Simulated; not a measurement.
# O7Mg2P2, a composed functional: a self-consistent calculation at fixed positions

Program: an electronic-structure code (development build), plane waves with its own PAW datasets. The cell is strained, with displaced atoms. It was generated, and needn't be a real material.

## Input

Lengths are in Å, energies in eV and positions fractional. Keys for the starting density, mixing and convergence are left out.

```yaml
crystal:
  lattice:
    - [3.287601, 4.218393, -0.038507]
    - [3.284875, -4.216256, -0.053478]
    - [1.173125, -0.007548, -4.442438]
  atoms:
    - { symbol: O, position: [0.983201, 0.008594, 0.995628] }
    - { symbol: O, position: [0.374729, 0.060978, 0.288126] }
    - { symbol: O, position: [0.935682, 0.615327, 0.706185] }
    - { symbol: O, position: [0.629471, 0.953301, 0.683476] }
    - { symbol: O, position: [0.095933, 0.421766, 0.287831] }
    - { symbol: Mg, position: [0.286885, 0.664417, 0.502903] }
    - { symbol: Mg, position: [0.677209, 0.315752, 0.490922] }
    - { symbol: P, position: [0.228723, 0.238881, 0.066625] }
    - { symbol: P, position: [0.776108, 0.756339, 0.961899] }
    - { symbol: O, position: [0.390708, 0.376446, 0.780676] }
    - { symbol: O, position: [0.612977, 0.617423, 0.216745] }
kpoints:
  mp_grid: { grid: [4, 4, 4], shift: [0.5, 0.0, 0.5] }
magnetization:
  spin_polarized: false
scf:
  occupations: { method: fermi_dirac }
  lower_state_search: "off"
hamiltonian:
  pseudopotentials: { kind: paw }
  xc: { exchange: b88, correlation: lda }
basis:
  ecutwfc: 420
```

## Result

- Free energy: -9465.9678 eV per cell, -860.5425 eV per atom (its zero depends on the PAW datasets)
- Energy extrapolated to zero smearing: -9465.9678 eV per cell
- Valence electrons: 72
- k-points at the start of the run: 32
- Spin: not polarised

Electrons near each atom are the smooth valence density's integral over a sphere (radii in Å: O 0.95, Mg 1.40, P 1.39). The spheres may overlap, only waves up to 11 Å⁻¹ are summed, and the values aren't ionic charges.

| Atom | Electrons |
|---|---|
| O 1 | 6.02 |
| O 2 | 5.79 |
| O 3 | 5.80 |
| O 4 | 5.69 |
| O 5 | 5.81 |
| Mg 6 | 9.76 |
| Mg 7 | 9.59 |
| P 8 | 8.33 |
| P 9 | 8.87 |
| O 10 | 6.12 |
| O 11 | 6.24 |

Long-wave Fourier components of the smooth valence density, as its integral over the cell times exp(-iG·r), in electrons:

| h k l | d, Å | Re | Im |
|---|---|---|---|
| 1 0 0 | 5.067 | -5.82 | -0.82 |
| 0 1 0 | 5.060 | -8.31 | -0.31 |
| 0 0 1 | 4.426 | -9.94 | -0.83 |
| 1 -1 0 | 4.217 | 0.69 | -0.38 |
| 0 1 1 | 3.760 | 5.83 | 0.74 |
| 1 0 1 | 3.753 | 2.96 | 1.68 |
| 1 1 0 | 3.166 | -1.03 | 5.32 |
| 1 -1 -1 | 3.058 | 20.8 | 0.54 |
| 1 -1 1 | 3.048 | 21.3 | 0.51 |
| 1 0 -1 | 3.029 | 13.4 | -0.10 |
| 0 1 -1 | 3.022 | 12.0 | -1.00 |
| 1 1 1 | 2.982 | -20.7 | -2.54 |
| 2 -1 0 | 2.571 | 7.21 | 3.28 |
| 1 -2 0 | 2.568 | 9.06 | 0.72 |

This state isn't known to be the ground state.
